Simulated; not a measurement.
# ThCl6Cs2, r2SCAN: a self-consistent calculation at fixed positions

Program: an electronic-structure code (development build), plane waves with its own PAW datasets. The cell is a known structure type with other elements put in, at an estimated volume, with no exact symmetry. It was generated, and needn't be a real material.

## Input

Lengths are in Å, energies in eV and positions fractional. Keys for the starting density, mixing and convergence are left out.

```yaml
crystal:
  lattice:
    - [7.91108607, -0.01366049, 0.05781051]
    - [-3.96737344, 6.82902389, -0.02213836]
    - [0.04584478, 0.00619623, 6.30067617]
  atoms:
    - { symbol: Th, position: [0.001893, 0.009876, 0.012198] }
    - { symbol: Cl, position: [0.191801, 0.821342, 0.234867] }
    - { symbol: Cl, position: [0.197098, 0.37127, 0.266872] }
    - { symbol: Cl, position: [0.63926, 0.832849, 0.253492] }
    - { symbol: Cl, position: [0.831409, 0.176645, 0.748099] }
    - { symbol: Cl, position: [0.371765, 0.176448, 0.732747] }
    - { symbol: Cl, position: [0.852171, 0.637109, 0.738456] }
    - { symbol: Cs, position: [0.343141, 0.661617, 0.737853] }
    - { symbol: Cs, position: [0.65749, 0.346729, 0.272323] }
kpoints:
  mp_grid: { grid: [3, 3, 3], shift: [0.5, 0.5, 0.0] }
magnetization:
  spin_polarized: false
scf:
  occupations: { method: fermi_dirac, width: 0.035 }
  lower_state_search: "off"
hamiltonian:
  pseudopotentials: { kind: paw }
  xc: r2scan
basis:
  ecutwfc: 500
```

## Result

- Free energy: -31137.9908 eV per cell, -3459.7768 eV per atom (its zero depends on the PAW datasets)
- Energy extrapolated to zero smearing: -31137.9908 eV per cell
- Valence electrons: 72
- k-points at the start of the run: 14
- Spin: not polarised

Electrons near each atom are the smooth valence density's integral over a sphere (radii in Å: Th 1.40, Cl 1.28, Cs 1.40). The spheres may overlap, only waves up to 11 Å⁻¹ are summed, and the values aren't ionic charges.

| Atom | Electrons |
|---|---|
| Th 1 | 8.20 |
| Cl 2 | 6.17 |
| Cl 3 | 6.17 |
| Cl 4 | 6.18 |
| Cl 5 | 6.18 |
| Cl 6 | 6.17 |
| Cl 7 | 6.16 |
| Cs 8 | 6.67 |
| Cs 9 | 6.67 |

Long-wave Fourier components of the smooth valence density, as its integral over the cell times exp(-iG·r), in electrons:

| h k l | d, Å | Re | Im |
|---|---|---|---|
| 1 -1 0 | 6.854 | 4.15 | 0.26 |
| 1 0 0 | 6.833 | 4.05 | -1.13 |
| 0 1 0 | 6.822 | 4.30 | -0.26 |
| 0 0 1 | 6.300 | 5.73 | -0.52 |
| 1 -1 1 | 4.665 | 8.09 | -0.87 |
| 1 0 1 | 4.664 | 5.56 | 1.01 |
| 0 1 1 | 4.633 | 9.92 | 0.56 |
| 0 1 -1 | 4.624 | 5.77 | 1.23 |
| 1 -1 -1 | 4.612 | 4.30 | 2.00 |
| 1 0 -1 | 4.601 | 9.53 | -1.67 |
| 2 -1 0 | 3.955 | 5.64 | -0.42 |
| 1 -2 0 | 3.949 | 5.91 | 3.07 |
| 1 1 0 | 3.937 | 5.85 | 0.97 |
| 2 -2 0 | 3.427 | -15.0 | 2.26 |

This state isn't known to be the ground state.
